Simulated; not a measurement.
# La2Al2O6, a composed functional: a self-consistent calculation at fixed positions

Program: an electronic-structure code (development build), plane waves with its own PAW datasets. The cell matches entry 1521190 of the Crystallography Open Database, at 0.992 times its volume per atom.

## Input

Lengths are in Å, energies in eV and positions fractional. Keys for the starting density, mixing and convergence are left out.

```yaml
crystal:
  lattice:
    - [2.672783, 1.543131, 4.350386]
    - [-2.672783, 1.543131, 4.350386]
    - [0.0, -3.086262, 4.350386]
  atoms:
    - { symbol: La, position: [0.25, 0.25, 0.25] }
    - { symbol: La, position: [0.75, 0.75, 0.75] }
    - { symbol: Al, position: [0.0, 0.0, 0.0] }
    - { symbol: Al, position: [0.5, 0.5, 0.5] }
    - { symbol: O, position: [0.7781, 0.7219, 0.25] }
    - { symbol: O, position: [0.25, 0.7781, 0.7219] }
    - { symbol: O, position: [0.7219, 0.25, 0.7781] }
    - { symbol: O, position: [0.2219, 0.2781, 0.75] }
    - { symbol: O, position: [0.75, 0.2219, 0.2781] }
    - { symbol: O, position: [0.2781, 0.75, 0.2219] }
kpoints:
  mp_grid: { grid: [4, 4, 4], shift: [0.5, 0.5, 0.5] }
magnetization:
  spin_polarized: false
scf:
  occupations: { method: fermi_dirac }
  lower_state_search: "off"
hamiltonian:
  pseudopotentials: { kind: paw }
  xc: { exchange: r2scan, correlation: pbesol }
basis:
  ecutwfc: 500
```

## Result

- Free energy: -17075.6695 eV per cell, -1707.5669 eV per atom (its zero depends on the PAW datasets)
- Energy extrapolated to zero smearing: -17075.6695 eV per cell
- Valence electrons: 64
- k-points at the start of the run: 10
- Spin: not polarised

Electrons near each atom are the smooth valence density's integral over a sphere (radii in Å: La 1.40, Al 1.40, O 0.95). The spheres may overlap, only waves up to 11 Å⁻¹ are summed, and the values aren't ionic charges.

| Atom | Electrons |
|---|---|
| La 1 | 8.17 |
| La 2 | 8.17 |
| Al 3 | 4.04 |
| Al 4 | 4.04 |
| O 5 | 5.88 |
| O 6 | 5.88 |
| O 7 | 5.88 |
| O 8 | 5.88 |
| O 9 | 5.88 |
| O 10 | 5.88 |

Long-wave Fourier components of the smooth valence density, as its integral over the cell times exp(-iG·r), in electrons:

| h k l | d, Å | Re | Im |
|---|---|---|---|
| 0 1 1 | 3.776 | 0.75 | 0.00 |
| 1 0 1 | 3.776 | 0.75 | 0.00 |
| 1 1 0 | 3.776 | 0.75 | 0.00 |
| 0 1 -1 | 2.673 | -1.81 | 0.00 |
| 1 0 -1 | 2.673 | -1.81 | 0.00 |
| 1 -1 0 | 2.673 | -1.81 | 0.00 |
| 1 1 2 | 2.667 | -1.30 | 0.00 |
| 1 2 1 | 2.667 | -1.30 | 0.00 |
| 2 1 1 | 2.667 | -1.30 | 0.00 |
| 1 0 2 | 2.277 | -5.11 | 0.00 |
| 0 1 2 | 2.277 | 5.11 | 0.00 |
| 0 2 1 | 2.277 | -5.11 | 0.00 |
| 1 2 0 | 2.277 | 5.11 | 0.00 |
| 2 0 1 | 2.277 | 5.11 | 0.00 |

This state isn't known to be the ground state.
